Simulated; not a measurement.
# Pt4La2, a composed functional: a self-consistent calculation at fixed positions

Program: an electronic-structure code (development build), plane waves with its own PAW datasets. The cell matches entry 1537876 of the Crystallography Open Database, at 0.975 times its volume per atom.

## Input

Lengths are in Å, energies in eV and positions fractional. Keys for the starting density, mixing and convergence are left out.

```yaml
crystal:
  lattice:
    - [0.0, 3.84492308, 3.84492308]
    - [3.84492308, 0.0, 3.84492308]
    - [3.84492308, 3.84492308, 0.0]
  atoms:
    - { symbol: Pt, position: [0.625, 0.625, 0.625] }
    - { symbol: Pt, position: [0.125, 0.625, 0.625] }
    - { symbol: Pt, position: [0.625, 0.625, 0.125] }
    - { symbol: Pt, position: [0.625, 0.125, 0.625] }
    - { symbol: La, position: [0.0, 0.0, 0.0] }
    - { symbol: La, position: [0.25, 0.25, 0.25] }
kpoints:
  mp_grid: { grid: [4, 4, 4], shift: [0.0, 0.0, 0.0] }
magnetization:
  spin_polarized: false
scf:
  occupations: { method: fermi_dirac }
hamiltonian:
  pseudopotentials: { kind: paw }
  xc: { exchange: r2scan, correlation: pbesol }
basis:
  ecutwfc: 500
```

## Result

- Free energy: -62757.8009 eV per cell, -10459.6335 eV per atom (its zero depends on the PAW datasets)
- Energy extrapolated to zero smearing: -62757.7429 eV per cell
- Valence electrons: 94
- k-points at the start of the run: 8
- Spin: not polarised

Electrons near each atom are the smooth valence density's integral over a sphere (radii in Å: Pt 1.40, La 1.40). The spheres may overlap, only waves up to 11 Å⁻¹ are summed, and the values aren't ionic charges.

| Atom | Electrons |
|---|---|
| Pt 1 | 17.21 |
| Pt 2 | 17.21 |
| Pt 3 | 17.21 |
| Pt 4 | 17.21 |
| La 5 | 8.34 |
| La 6 | 8.34 |

Long-wave Fourier components of the smooth valence density, as its integral over the cell times exp(-iG·r), in electrons:

| h k l | d, Å | Re | Im |
|---|---|---|---|
| 0 0 1 | 4.440 | -13.5 | 13.5 |
| 0 1 0 | 4.440 | -13.5 | 13.5 |
| 1 0 0 | 4.440 | -13.5 | 13.5 |
| 1 1 1 | 4.440 | -13.5 | -13.5 |
| 0 1 -1 | 2.719 | 6.44 | 0.00 |
| 1 0 -1 | 2.719 | 6.44 | 0.00 |
| 1 1 2 | 2.719 | 6.44 | 0.00 |
| 1 2 1 | 2.719 | 6.44 | 0.00 |
| 1 -1 0 | 2.719 | 6.44 | 0.00 |
| 2 1 1 | 2.719 | 6.44 | 0.00 |
| 0 1 2 | 2.319 | 13.7 | 13.7 |
| 0 2 1 | 2.319 | 13.7 | 13.7 |
| 1 0 2 | 2.319 | 13.7 | 13.7 |
| 1 1 -1 | 2.319 | 13.7 | -13.7 |

This state isn't known to be the ground state.
